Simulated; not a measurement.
# Ca2CrSiO6, r2SCAN: a self-consistent calculation at fixed positions

Program: an electronic-structure code (development build), plane waves with its own PAW datasets. The cell is a known structure type with other elements put in, at an estimated volume. It was generated, and needn't be a real material.

## Input

Lengths are in Å, energies in eV and positions fractional. Keys for the starting density, mixing and convergence are left out.

```yaml
crystal:
  lattice:
    - [0.0, 3.69151311, 3.69151311]
    - [3.69151311, 0.0, 3.69151311]
    - [3.69151311, 3.69151311, 0.0]
  atoms:
    - { symbol: Ca, position: [0.25, 0.25, 0.25] }
    - { symbol: Ca, position: [0.75, 0.75, 0.75] }
    - { symbol: Cr, position: [0.0, 0.0, 0.0] }
    - { symbol: Si, position: [0.5, 0.5, 0.5] }
    - { symbol: O, position: [0.75, 0.25, 0.25] }
    - { symbol: O, position: [0.25, 0.75, 0.25] }
    - { symbol: O, position: [0.25, 0.75, 0.75] }
    - { symbol: O, position: [0.75, 0.25, 0.75] }
    - { symbol: O, position: [0.25, 0.25, 0.75] }
    - { symbol: O, position: [0.75, 0.75, 0.25] }
kpoints:
  mp_grid: { grid: [4, 4, 4], shift: [0.0, 0.0, 0.0] }
magnetization:
  spin_polarized: false
scf:
  occupations: { method: fermi_dirac }
  lower_state_search: "off"
hamiltonian:
  pseudopotentials: { kind: paw }
  xc: r2scan
basis:
  ecutwfc: 500
```

## Result

- Free energy: -11088.1297 eV per cell, -1108.8130 eV per atom (its zero depends on the PAW datasets)
- Energy extrapolated to zero smearing: -11088.0233 eV per cell
- Valence electrons: 74
- k-points at the start of the run: 8
- Spin: not polarised

Electrons near each atom are the smooth valence density's integral over a sphere (radii in Å: Ca 1.40, Cr 1.40, Si 1.40, O 0.95). The spheres may overlap, only waves up to 11 Å⁻¹ are summed, and the values aren't ionic charges.

| Atom | Electrons |
|---|---|
| Ca 1 | 8.45 |
| Ca 2 | 8.45 |
| Cr 3 | 15.42 |
| Si 4 | 5.40 |
| O 5 | 5.84 |
| O 6 | 5.84 |
| O 7 | 5.84 |
| O 8 | 5.84 |
| O 9 | 5.84 |
| O 10 | 5.84 |

Long-wave Fourier components of the smooth valence density, as its integral over the cell times exp(-iG·r), in electrons:

| h k l | d, Å | Re | Im |
|---|---|---|---|
| 0 0 1 | 4.263 | 9.16 | 0.00 |
| 0 1 0 | 4.263 | 9.16 | 0.00 |
| 1 0 0 | 4.263 | 9.16 | 0.00 |
| 1 1 1 | 4.263 | 9.16 | 0.00 |
| 0 1 1 | 3.692 | 8.77 | 0.00 |
| 1 0 1 | 3.692 | 8.77 | 0.00 |
| 1 1 0 | 3.692 | 8.77 | 0.00 |
| 0 1 -1 | 2.610 | 10.5 | 0.00 |
| 1 0 -1 | 2.610 | 10.5 | 0.00 |
| 1 1 2 | 2.610 | 10.5 | 0.00 |
| 1 2 1 | 2.610 | 10.5 | 0.00 |
| 1 -1 0 | 2.610 | 10.5 | 0.00 |
| 2 1 1 | 2.610 | 10.5 | 0.00 |
| 0 1 2 | 2.226 | 7.11 | 0.00 |

This state isn't known to be the ground state.
